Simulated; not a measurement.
# Cr2Br6Cs2, PBE +U: a self-consistent calculation at fixed positions

Program: an electronic-structure code (development build), plane waves with its own PAW datasets. The cell is a known structure type with other elements put in, at an estimated volume. It was generated, and needn't be a real material.

## Input

Lengths are in Å, energies in eV and positions fractional. Keys for the starting density, mixing and convergence are left out.

```yaml
crystal:
  lattice:
    - [5.34562346, 0.0, 0.0]
    - [0.0, 5.34562346, 0.0]
    - [0.0, 0.0, 10.69124692]
  atoms:
    - { symbol: Cr, position: [0.0, 0.0, 0.0], spin: 4.0 }
    - { symbol: Cr, position: [0.0, 0.0, 0.5], spin: 4.0 }
    - { symbol: Br, position: [0.5, 0.0, 0.0] }
    - { symbol: Br, position: [0.5, 0.0, 0.5] }
    - { symbol: Br, position: [0.0, 0.5, 0.0] }
    - { symbol: Br, position: [0.0, 0.5, 0.5] }
    - { symbol: Br, position: [0.0, 0.0, 0.25] }
    - { symbol: Br, position: [0.0, 0.0, 0.75] }
    - { symbol: Cs, position: [0.5, 0.5, 0.25] }
    - { symbol: Cs, position: [0.5, 0.5, 0.75] }
kpoints:
  mp_grid: { grid: [4, 4, 2], shift: [0.0, 0.0, 0.5] }
magnetization:
  spin_polarized: true
scf:
  occupations: { method: gaussian, width: 0.0182 }
  lower_state_search: "off"
hamiltonian:
  pseudopotentials: { kind: paw }
  xc: pbe
  hubbard:
    projectors: all-electron-ortho-atomic
    sites: [{ species: Cr, l: d, u_eff: 3.77 }]
basis:
  ecutwfc: 420
```

## Result

- Free energy: -34804.4960 eV per cell, -3480.4496 eV per atom (its zero depends on the PAW datasets)
- Energy extrapolated to zero smearing: -34804.4955 eV per cell
- Valence electrons: 88
- k-points at the start of the run: 6
- Spin: collinear
- Total spin moment of the cell: about 8.0 μB

Electrons near each atom are the smooth valence density's integral over a sphere (radii in Å: Cr 1.40, Br 1.40, Cs 1.40). The spheres may overlap, only waves up to 11 Å⁻¹ are summed, and the values aren't ionic charges. The spin moments are the program's own, from other spheres that don't overlap.

| Atom | Electrons | Spin moment, μB |
|---|---|---|
| Cr 1 | 12.87 | 3.79 |
| Cr 2 | 12.87 | 3.79 |
| Br 3 | 6.12 | -0.07 |
| Br 4 | 6.12 | -0.07 |
| Br 5 | 6.12 | -0.07 |
| Br 6 | 6.12 | -0.07 |
| Br 7 | 6.12 | -0.06 |
| Br 8 | 6.12 | -0.06 |
| Cs 9 | 6.69 | 0.00 |
| Cs 10 | 6.69 | 0.00 |

Long-wave Fourier components of the smooth valence density, as its integral over the cell times exp(-iG·r), in electrons:

| h k l | d, Å | Re | Im |
|---|---|---|---|
| 0 0 2 | 5.346 | 22.3 | 0.00 |
| 0 1 0 | 5.346 | 22.4 | 0.00 |
| 1 0 0 | 5.346 | 22.4 | 0.00 |
| 0 1 2 | 3.780 | 21.6 | 0.00 |
| 0 1 -2 | 3.780 | 21.6 | 0.00 |
| 1 0 2 | 3.780 | 21.6 | 0.00 |
| 1 0 -2 | 3.780 | 21.6 | 0.00 |
| 1 1 0 | 3.780 | 21.6 | 0.00 |
| 1 -1 0 | 3.780 | 21.6 | 0.00 |
| 1 1 2 | 3.086 | -5.44 | 0.00 |
| 1 1 -2 | 3.086 | -5.44 | 0.00 |
| 1 -1 2 | 3.086 | -5.44 | 0.00 |
| 1 -1 -2 | 3.086 | -5.44 | 0.00 |
| 0 0 4 | 2.673 | 35.2 | 0.00 |

This state isn't known to be the ground state.
